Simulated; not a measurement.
# F11NaZr2Ag, r2SCAN: a self-consistent calculation at fixed positions

Program: an electronic-structure code (development build), plane waves with its own PAW datasets. The cell is a slab in vacuum. It was generated, and needn't be a real material.

## Input

Lengths are in Å, energies in eV and positions fractional. Keys for the starting density, mixing and convergence are left out.

```yaml
crystal:
  lattice:
    - [5.646018, 0.0, 0.0]
    - [-0.913731, -7.576835, 0.0]
    - [0.0, 0.0, 21.60106204]
  atoms:
    - { symbol: F, position: [0.443859, 0.089028, 0.59670665] }
    - { symbol: F, position: [0.045285, 0.457603, 0.54880953] }
    - { symbol: F, position: [0.117063, 0.810866, 0.53847177] }
    - { symbol: F, position: [0.359676, 0.710583, 0.60650083] }
    - { symbol: Na, position: [0.897507, 0.912946, 0.45980328] }
    - { symbol: F, position: [0.424697, 0.418766, 0.44925949] }
    - { symbol: F, position: [0.938805, 0.079804, 0.57672801] }
    - { symbol: F, position: [0.484312, 0.461085, 0.5644452] }
    - { symbol: Zr, position: [0.480766, 0.212938, 0.39349917] }
    - { symbol: Zr, position: [0.321618, 0.597289, 0.51693202] }
    - { symbol: F, position: [0.219708, 0.071831, 0.41993952] }
    - { symbol: F, position: [0.573707, 0.760765, 0.49449007] }
    - { symbol: F, position: [0.132711, 0.644608, 0.4467364] }
    - { symbol: F, position: [0.669453, 0.205167, 0.4601591] }
    - { symbol: Ag, position: [0.754752, 0.248693, 0.56973819] }
kpoints:
  mp_grid: { grid: [3, 3, 1], shift: [0.0, 0.5, 0.0] }
magnetization:
  spin_polarized: false
scf:
  occupations: { method: gaussian, width: 0.0196 }
  lower_state_search: "off"
hamiltonian:
  pseudopotentials: { kind: paw }
  xc: r2scan
efield:
  axis: 3
  dipole_correction: true
  amplitude: -0.141
basis:
  ecutwfc: 500
```

## Result

- Free energy: -26391.5041 eV per cell, -1759.4336 eV per atom (its zero depends on the PAW datasets)
- Energy extrapolated to zero smearing: -26391.5001 eV per cell
- Valence electrons: 129
- k-points at the start of the run: 5
- Spin: not polarised

Electrons near each atom are the smooth valence density's integral over a sphere (radii in Å: F 0.96, Na 1.40, Zr 1.40, Ag 1.40). The spheres may overlap, only waves up to 11 Å⁻¹ are summed, and the values aren't ionic charges.

| Atom | Electrons |
|---|---|
| F 1 | 6.54 |
| F 2 | 6.79 |
| F 3 | 6.67 |
| F 4 | 6.60 |
| Na 5 | 8.30 |
| F 6 | 6.79 |
| F 7 | 6.72 |
| F 8 | 6.85 |
| Zr 9 | 10.73 |
| Zr 10 | 11.39 |
| F 11 | 6.80 |
| F 12 | 6.84 |
| F 13 | 6.80 |
| F 14 | 6.81 |
| Ag 15 | 18.27 |

Long-wave Fourier components of the smooth valence density, as the integral over the cell of the density times exp(-iG·r), in electrons:

| h k l | d, Å | Re | Im |
|---|---|---|---|
| 0 0 1 | 21.601 | -117 | 8.34 |
| 0 0 2 | 10.800 | 84.6 | -14.9 |
| 0 1 0 | 7.577 | -0.97 | -14.7 |
| 0 0 3 | 7.200 | -43.3 | 17.8 |
| 0 1 1 | 7.150 | 1.29 | 7.89 |
| 0 1 -1 | 7.150 | 3.73 | 14.0 |
| 0 1 2 | 6.203 | -6.31 | 4.27 |
| 0 1 -2 | 6.203 | -6.32 | -6.70 |
| 1 0 0 | 5.605 | -14.9 | -5.88 |
| 1 0 1 | 5.426 | 7.35 | 6.30 |
| 1 0 -1 | 5.426 | 16.0 | 3.15 |
| 0 0 4 | 5.400 | 4.85 | -15.5 |
| 0 1 3 | 5.219 | 14.4 | -17.9 |
| 0 1 -3 | 5.219 | 6.44 | -3.63 |

This state isn't known to be the ground state.
